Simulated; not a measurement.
# Ca2Mn2O6, PBE +U: a self-consistent calculation at fixed positions

Program: an electronic-structure code (development build), plane waves with its own PAW datasets. The cell is a known structure type with other elements put in, at an estimated volume. It was generated, and needn't be a real material.

## Input

Lengths are in Å, energies in eV and positions fractional. Keys for the starting density, mixing and convergence are left out.

```yaml
crystal:
  lattice:
    - [3.863904, 3.863904, 0.0]
    - [3.863904, -3.863904, 0.0]
    - [0.0, 0.0, 3.863904]
  atoms:
    - { symbol: Ca, position: [0.0, 0.0, 0.0] }
    - { symbol: Ca, position: [0.5, 0.5, 0.0] }
    - { symbol: Mn, position: [0.0, 0.5, 0.5] }
    - { symbol: Mn, position: [0.5, 0.0, 0.5] }
    - { symbol: O, position: [0.0, 0.5, 0.0] }
    - { symbol: O, position: [0.5, 0.0, 0.0] }
    - { symbol: O, position: [0.25, 0.75, 0.5] }
    - { symbol: O, position: [0.75, 0.25, 0.5] }
    - { symbol: O, position: [0.25, 0.25, 0.5] }
    - { symbol: O, position: [0.75, 0.75, 0.5] }
kpoints:
  mp_grid: { grid: [4, 4, 5], shift: [0.0, 0.0, 0.5] }
magnetization:
  spin_polarized: true
scf:
  occupations: { method: fermi_dirac, width: 0.1275 }
hamiltonian:
  pseudopotentials: { kind: paw }
  xc: pbe
  hubbard:
    projectors: all-electron-ortho-atomic
    sites:
      - { species: Mn, l: d, u_eff: 6.24 }
      - { species: O, l: p, u_eff: 0.0 }
    v: [{ species: [Mn, O], l: [d, p], v: 0.65, r_cut: 2.318 }]
basis:
  ecutwfc: 420
```

## Result

- Free energy: -14836.3397 eV per cell, -1483.6340 eV per atom (its zero depends on the PAW datasets)
- Energy extrapolated to zero smearing: -14836.2530 eV per cell
- Valence electrons: 86
- k-points at the start of the run: 18
- Spin: collinear
- Total spin moment of the cell: about 6.3 μB

Electrons near each atom are the smooth valence density's integral over a sphere (radii in Å: Ca 1.40, Mn 1.40, O 0.95). The spheres may overlap, only waves up to 11 Å⁻¹ are summed, and the values aren't ionic charges. The spin moments are the program's own, from other spheres that don't overlap.

| Atom | Electrons | Spin moment, μB |
|---|---|---|
| Ca 1 | 8.33 | 0.01 |
| Ca 2 | 8.33 | 0.01 |
| Mn 3 | 15.42 | 3.11 |
| Mn 4 | 15.42 | 3.11 |
| O 5 | 5.67 | -0.14 |
| O 6 | 5.67 | -0.14 |
| O 7 | 5.67 | -0.14 |
| O 8 | 5.67 | -0.14 |
| O 9 | 5.67 | -0.14 |
| O 10 | 5.67 | -0.14 |

Long-wave Fourier components of the smooth valence density, as its integral over the cell times exp(-iG·r), in electrons:

| h k l | d, Å | Re | Im |
|---|---|---|---|
| 1 1 0 | 3.864 | -19.8 | 0.00 |
| 0 0 1 | 3.864 | -19.8 | 0.00 |
| 1 -1 0 | 3.864 | -19.8 | 0.00 |
| 2 0 0 | 2.732 | 21.0 | 0.00 |
| 0 2 0 | 2.732 | 21.0 | 0.00 |
| 1 1 1 | 2.732 | 21.0 | 0.00 |
| 1 1 -1 | 2.732 | 21.0 | 0.00 |
| 1 -1 1 | 2.732 | 21.0 | 0.00 |
| 1 -1 -1 | 2.732 | 21.0 | 0.00 |
| 0 2 1 | 2.231 | 12.6 | 0.00 |
| 0 2 -1 | 2.231 | 12.6 | 0.00 |
| 2 0 1 | 2.231 | 12.6 | 0.00 |
| 2 0 -1 | 2.231 | 12.6 | 0.00 |
| 2 2 0 | 1.932 | 38.3 | 0.00 |

This state isn't known to be the ground state.
